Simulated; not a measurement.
# NaCl, PBE0: a self-consistent calculation at fixed positions

Program: an electronic-structure code (development build), plane waves with its own PAW datasets. The cell matches entry 9006384 of the Crystallography Open Database, at 1.033 times its volume per atom.

## Input

Lengths are in Å, energies in eV and positions fractional. Keys for the starting density, mixing and convergence are left out.

```yaml
crystal:
  lattice:
    - [0.0, 2.91853945, 2.91853945]
    - [2.91853945, 0.0, 2.91853945]
    - [2.91853945, 2.91853945, 0.0]
  atoms:
    - { symbol: Na, position: [0.0, 0.0, 0.0] }
    - { symbol: Cl, position: [0.5, 0.5, 0.5] }
kpoints:
  mp_grid: { grid: [3, 3, 3], shift: [0, 0, 0] }
magnetization:
  spin_polarized: false
scf:
  occupations: { method: fermi_dirac }
hamiltonian:
  pseudopotentials: { kind: paw }
  xc: pbe0
basis:
  ecutwfc: 420
```

## Result

The hybrid ran on the mesh above. Its free energy and density were then corrected to a 5×5×5 mesh, by adding the change that a PBE run showed between the two meshes.

- Free energy: -2570.8285 eV per cell, -1285.4142 eV per atom (its zero depends on the PAW datasets)
- Valence electrons: 16
- k-points at the start of the run: 4
- Spin: not polarised

Electrons near each atom are the smooth valence density's integral over a sphere (radii in Å: Na 1.40, Cl 1.28). The spheres may overlap, only waves up to 11 Å⁻¹ are summed, and the values aren't ionic charges.

| Atom | Electrons |
|---|---|
| Na 1 | 8.18 |
| Cl 2 | 6.24 |

Long-wave Fourier components of the smooth valence density, as its integral over the cell times exp(-iG·r), in electrons:

| h k l | d, Å | Re | Im |
|---|---|---|---|
| 0 0 1 | 3.370 | 2.80 | 0.00 |
| 0 1 0 | 3.370 | 2.80 | 0.00 |
| 1 0 0 | 3.370 | 2.80 | 0.00 |
| 1 1 1 | 3.370 | 2.80 | 0.00 |
| 0 1 1 | 2.918 | 9.99 | 0.00 |
| 1 0 1 | 2.918 | 9.99 | 0.00 |
| 1 1 0 | 2.918 | 9.99 | 0.00 |
| 0 1 -1 | 2.064 | 6.98 | 0.00 |
| 1 0 -1 | 2.064 | 6.98 | 0.00 |
| 1 1 2 | 2.064 | 6.98 | 0.00 |
| 1 2 1 | 2.064 | 6.98 | 0.00 |
| 1 -1 0 | 2.064 | 6.98 | 0.00 |
| 2 1 1 | 2.064 | 6.98 | 0.00 |
| 0 1 2 | 1.760 | 4.04 | 0.00 |

This state isn't known to be the ground state.
